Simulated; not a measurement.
# Ag4Hg2S3, r2SCAN: a self-consistent calculation at fixed positions

Program: an electronic-structure code (development build), plane waves with its own PAW datasets. The cell is a crystal's, with a point defect. It was generated, and needn't be a real material.

## Input

Lengths are in Å, energies in eV and positions fractional. Keys for the starting density, mixing and convergence are left out.

```yaml
crystal:
  lattice:
    - [3.990296, -0.002764, -0.012997]
    - [-0.005477, 7.876221, 0.150544]
    - [-1.934016, 0.119609, 6.217378]
  atoms:
    - { symbol: Ag, position: [0.661024, 0.128789, 0.445904] }
    - { symbol: Ag, position: [0.392673, 0.629066, 0.116029] }
    - { symbol: Ag, position: [0.325435, 0.836311, 0.610953] }
    - { symbol: Ag, position: [0.608523, 0.352708, 0.888374] }
    - { symbol: Hg, position: [0.00371, 0.015292, 0.011302] }
    - { symbol: Hg, position: [0.932769, 0.485029, 0.473098] }
    - { symbol: S, position: [0.211523, 0.380326, 0.245988] }
    - { symbol: S, position: [0.854217, 0.883443, 0.31681] }
    - { symbol: S, position: [0.785225, 0.628296, 0.772912] }
kpoints:
  mp_grid: { grid: [5, 3, 3], shift: [0.5, 0.0, 0.5] }
magnetization:
  spin_polarized: false
scf:
  occupations: { method: gaussian, width: 0.0735 }
  lower_state_search: "off"
hamiltonian:
  pseudopotentials: { kind: paw }
  xc: r2scan
total_charge: -1
basis:
  ecutwfc: 500
```

## Result

- Free energy: -60776.0285 eV per cell, -6752.8921 eV per atom (its zero depends on the PAW datasets)
- Energy extrapolated to zero smearing: -60776.0263 eV per cell
- Valence electrons: 135
- k-points at the start of the run: 23
- Spin: not polarised

Electrons near each atom are the smooth valence density's integral over a sphere (radii in Å: Ag 1.40, Hg 1.40, S 1.32). The spheres may overlap, only waves up to 11 Å⁻¹ are summed, and the values aren't ionic charges.

| Atom | Electrons |
|---|---|
| Ag 1 | 18.06 |
| Ag 2 | 18.12 |
| Ag 3 | 18.22 |
| Ag 4 | 18.02 |
| Hg 5 | 18.62 |
| Hg 6 | 18.77 |
| S 7 | 5.56 |
| S 8 | 5.58 |
| S 9 | 5.43 |

Long-wave Fourier components of the smooth valence density, as its integral over the cell times exp(-iG·r), in electrons:

| h k l | d, Å | Re | Im |
|---|---|---|---|
| 0 1 0 | 7.872 | -5.03 | 1.29 |
| 0 0 1 | 6.208 | -4.31 | -3.80 |
| 0 1 1 | 4.967 | -2.24 | -0.12 |
| 0 1 -1 | 4.786 | -1.32 | -3.23 |
| 0 2 0 | 3.936 | 17.5 | 1.36 |
| 1 0 0 | 3.806 | -5.02 | 8.05 |
| 1 0 -1 | 3.792 | -1.03 | -1.74 |
| 1 1 0 | 3.440 | 33.8 | -2.07 |
| 1 -1 -1 | 3.434 | 24.5 | 9.52 |
| 1 -1 0 | 3.413 | -19.3 | -0.92 |
| 1 1 -1 | 3.398 | 23.0 | -3.25 |
| 0 2 1 | 3.383 | -18.2 | -13.1 |
| 0 2 -1 | 3.268 | 22.4 | 6.20 |
| 0 0 2 | 3.104 | 33.4 | 0.60 |

This state isn't known to be the ground state.
